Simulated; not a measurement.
# Sr, r2SCAN: a self-consistent calculation at fixed positions

Program: an electronic-structure code (development build), plane waves with its own PAW datasets. The system is an isolated atom, molecule or cluster in a periodic box.

## Input

Lengths are in Å, energies in eV and positions fractional. Keys for the starting density, mixing and convergence are left out.

```yaml
crystal:
  lattice:
    - [8.435695, 0.0, 0.0]
    - [0.0, 9.647228, 0.0]
    - [0.0, 0.0, 9.118237]
  atoms:
    - { symbol: Sr, position: [0.746435, 0.454048, 0.937437] }
kpoints:
  mp_grid: { grid: [1, 1, 1], shift: [0.0, 0.0, 0.0] }
magnetization:
  spin_polarized: false
scf:
  occupations: { method: fermi_dirac }
  lower_state_search: "off"
hamiltonian:
  pseudopotentials: { kind: paw }
  xc: r2scan
basis:
  ecutwfc: 500
```

## Result

- Free energy: -3553.5100 eV per cell, -3553.5100 eV per atom (its zero depends on the PAW datasets)
- Energy extrapolated to zero smearing: -3553.5100 eV per cell
- Valence electrons: 10
- k-points at the start of the run: 1
- Spin: not polarised

Electrons near each atom are the smooth valence density's integral over a sphere (radii in Å: Sr 1.40). The spheres may overlap, only waves up to 11 Å⁻¹ are summed, and the values aren't ionic charges.

| Atom | Electrons |
|---|---|
| Sr 1 | 7.85 |

Long-wave Fourier components of the smooth valence density, as its integral over the cell times exp(-iG·r), in electrons:

| h k l | d, Å | Re | Im |
|---|---|---|---|
| 0 1 0 | 9.647 | -8.49 | -2.52 |
| 0 0 1 | 9.118 | 8.05 | 3.34 |
| 1 0 0 | 8.436 | -0.19 | 8.50 |
| 0 1 1 | 6.627 | -6.12 | -4.97 |
| 0 1 -1 | 6.627 | -7.85 | 0.82 |
| 1 1 0 | 6.350 | 2.37 | -7.36 |
| 1 -1 0 | 6.350 | -2.03 | -7.46 |
| 1 0 1 | 6.192 | -3.08 | 6.99 |
| 1 0 -1 | 6.192 | 2.77 | 7.12 |
| 1 1 1 | 5.211 | 4.55 | -5.36 |
| 1 1 -1 | 5.211 | -0.58 | -7.01 |
| 1 -1 1 | 5.211 | 0.89 | -6.98 |
| 1 -1 -1 | 5.211 | -4.31 | -5.56 |
| 0 2 0 | 4.824 | 5.68 | 3.70 |

This state isn't known to be the ground state.
